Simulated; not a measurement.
# Na2Ge2Al2I, PBE: a self-consistent calculation at fixed positions

Program: an electronic-structure code (development build), plane waves with its own PAW datasets. The cell is a crystal's, with a point defect. It was generated, and needn't be a real material.

## Input

Lengths are in Å, energies in eV and positions fractional. Keys for the starting density, mixing and convergence are left out.

```yaml
crystal:
  lattice:
    - [4.753773, 0.078239, 0.026836]
    - [0.078239, 4.645991, -0.000264]
    - [0.047865, -0.000471, 8.672463]
  atoms:
    - { symbol: Na, position: [0.26582, 0.23496, 0.62323] }
    - { symbol: Na, position: [0.781207, 0.735599, 0.374314] }
    - { symbol: Ge, position: [0.242225, 0.252404, 0.215646] }
    - { symbol: Ge, position: [0.763755, 0.716375, 0.781839] }
    - { symbol: Al, position: [0.738781, 0.255142, 0.98882] }
    - { symbol: Al, position: [0.294418, 0.777163, 0.003533] }
    - { symbol: I, position: [0.751186, 0.227004, 0.510793] }
kpoints:
  mp_grid: { grid: [4, 4, 2], shift: [0.5, 0.5, 0.5] }
magnetization:
  spin_polarized: false
scf:
  occupations: { method: fermi_dirac }
  lower_state_search: "off"
hamiltonian:
  pseudopotentials: { kind: paw }
  xc: pbe
basis:
  ecutwfc: 420
```

## Result

- Free energy: -20149.2858 eV per cell, -2878.4694 eV per atom (its zero depends on the PAW datasets)
- Energy extrapolated to zero smearing: -20149.2222 eV per cell
- Valence electrons: 69
- k-points at the start of the run: 16
- Spin: not polarised

Electrons near each atom are the smooth valence density's integral over a sphere (radii in Å: Na 1.40, Ge 1.40, Al 1.40, I 1.40). The spheres may overlap, only waves up to 11 Å⁻¹ are summed, and the values aren't ionic charges.

| Atom | Electrons |
|---|---|
| Na 1 | 8.47 |
| Na 2 | 8.42 |
| Ge 3 | 12.60 |
| Ge 4 | 12.63 |
| Al 5 | 1.69 |
| Al 6 | 1.66 |
| I 7 | 15.30 |

Long-wave Fourier components of the smooth valence density, as its integral over the cell times exp(-iG·r), in electrons:

| h k l | d, Å | Re | Im |
|---|---|---|---|
| 0 0 1 | 8.672 | -17.4 | 1.13 |
| 1 0 0 | 4.752 | 1.91 | 13.5 |
| 0 1 0 | 4.644 | -0.47 | -13.6 |
| 0 0 2 | 4.336 | -5.45 | -1.94 |
| 1 0 1 | 4.187 | -13.5 | -13.9 |
| 1 0 -1 | 4.148 | 12.0 | -11.6 |
| 0 1 -1 | 4.095 | 8.24 | 13.4 |
| 0 1 1 | 4.093 | -12.6 | 11.3 |
| 1 1 0 | 3.378 | -21.9 | 0.38 |
| 1 -1 0 | 3.267 | 21.0 | -3.94 |
| 1 0 2 | 3.221 | -21.6 | 12.6 |
| 1 0 -2 | 3.185 | 18.7 | 8.24 |
| 0 1 -2 | 3.170 | 26.4 | -8.39 |
| 0 1 2 | 3.169 | -19.0 | -12.9 |

This state isn't known to be the ground state.
